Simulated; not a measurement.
# K4Ni2O4, PBE +U: a self-consistent calculation at fixed positions

Program: an electronic-structure code (development build), plane waves with its own PAW datasets. The cell matches entry 1530497 of the Crystallography Open Database, at 0.972 times its volume per atom.

## Input

Lengths are in Å, energies in eV and positions fractional. Keys for the starting density, mixing and convergence are left out.

```yaml
crystal:
  lattice:
    - [0.0, 3.91574306, 0.0]
    - [1.95787153, -1.95787153, 6.35902092]
    - [-3.91574306, 0.0, 12.71804183]
  atoms:
    - { symbol: K, position: [0.3287, 0.6574, 0.3287] }
    - { symbol: K, position: [0.8287, 0.6574, 0.8287] }
    - { symbol: K, position: [0.1713, 0.3426, 0.1713] }
    - { symbol: K, position: [0.6713, 0.3426, 0.6713] }
    - { symbol: Ni, position: [0.0, 0.0, 0.0] }
    - { symbol: Ni, position: [0.5, 0.0, 0.5] }
    - { symbol: O, position: [0.4343, 0.8686, 0.4343] }
    - { symbol: O, position: [0.9343, 0.8686, 0.9343] }
    - { symbol: O, position: [0.0657, 0.1314, 0.0657] }
    - { symbol: O, position: [0.5657, 0.1314, 0.5657] }
kpoints:
  mp_grid: { grid: [5, 5, 3], shift: [0.0, 0.0, 0.0] }
magnetization:
  spin_polarized: true
scf:
  occupations: { method: fermi_dirac, width: 0.0272 }
hamiltonian:
  pseudopotentials: { kind: paw }
  xc: pbe
  hubbard:
    projectors: all-electron-ortho-atomic
    sites: [{ species: Ni, l: d, u_eff: 4.62 }]
basis:
  ecutwfc: 420
```

## Result

- Free energy: -20098.4418 eV per cell, -2009.8442 eV per atom (its zero depends on the PAW datasets)
- Energy extrapolated to zero smearing: -20098.4418 eV per cell
- Valence electrons: 96
- k-points at the start of the run: 38 (the crystal's symmetry wasn't imposed)
- Spin: collinear
- Total spin moment of the cell: about 0.0 μB

Electrons near each atom are the smooth valence density's integral over a sphere (radii in Å: K 1.40, Ni 1.38, O 0.95). The spheres may overlap, only waves up to 11 Å⁻¹ are summed, and the values aren't ionic charges. The spin moments are the program's own, from other spheres that don't overlap.

| Atom | Electrons | Spin moment, μB |
|---|---|---|
| K 1 | 7.87 | 0.00 |
| K 2 | 7.87 | 0.00 |
| K 3 | 7.87 | 0.00 |
| K 4 | 7.87 | 0.00 |
| Ni 5 | 18.78 | -1.30 |
| Ni 6 | 18.78 | 1.30 |
| O 7 | 5.69 | 0.24 |
| O 8 | 5.69 | -0.24 |
| O 9 | 5.69 | -0.24 |
| O 10 | 5.69 | 0.24 |

Long-wave Fourier components of the smooth valence density, as its integral over the cell times exp(-iG·r), in electrons:

| h k l | d, Å | Re | Im |
|---|---|---|---|
| 0 1 2 | 6.359 | 19.4 | 0.00 |
| 0 1 0 | 3.742 | 30.1 | 0.00 |
| 1 0 1 | 3.742 | 30.1 | 0.00 |
| 1 -1 -1 | 3.742 | 30.1 | 0.00 |
| 0 0 2 | 3.742 | 30.1 | 0.00 |
| 0 2 4 | 3.179 | -5.69 | 0.00 |
| 0 2 2 | 2.877 | 31.7 | 0.00 |
| 1 1 3 | 2.877 | 31.7 | 0.00 |
| 1 -2 -3 | 2.877 | 31.7 | 0.00 |
| 0 1 4 | 2.877 | 31.7 | 0.00 |
| 1 0 -1 | 2.769 | 61.5 | 0.00 |
| 1 -1 1 | 2.769 | 61.5 | 0.00 |
| 1 1 1 | 2.539 | 16.4 | 0.00 |
| 1 -2 -1 | 2.539 | 16.4 | 0.00 |

This state isn't known to be the ground state.
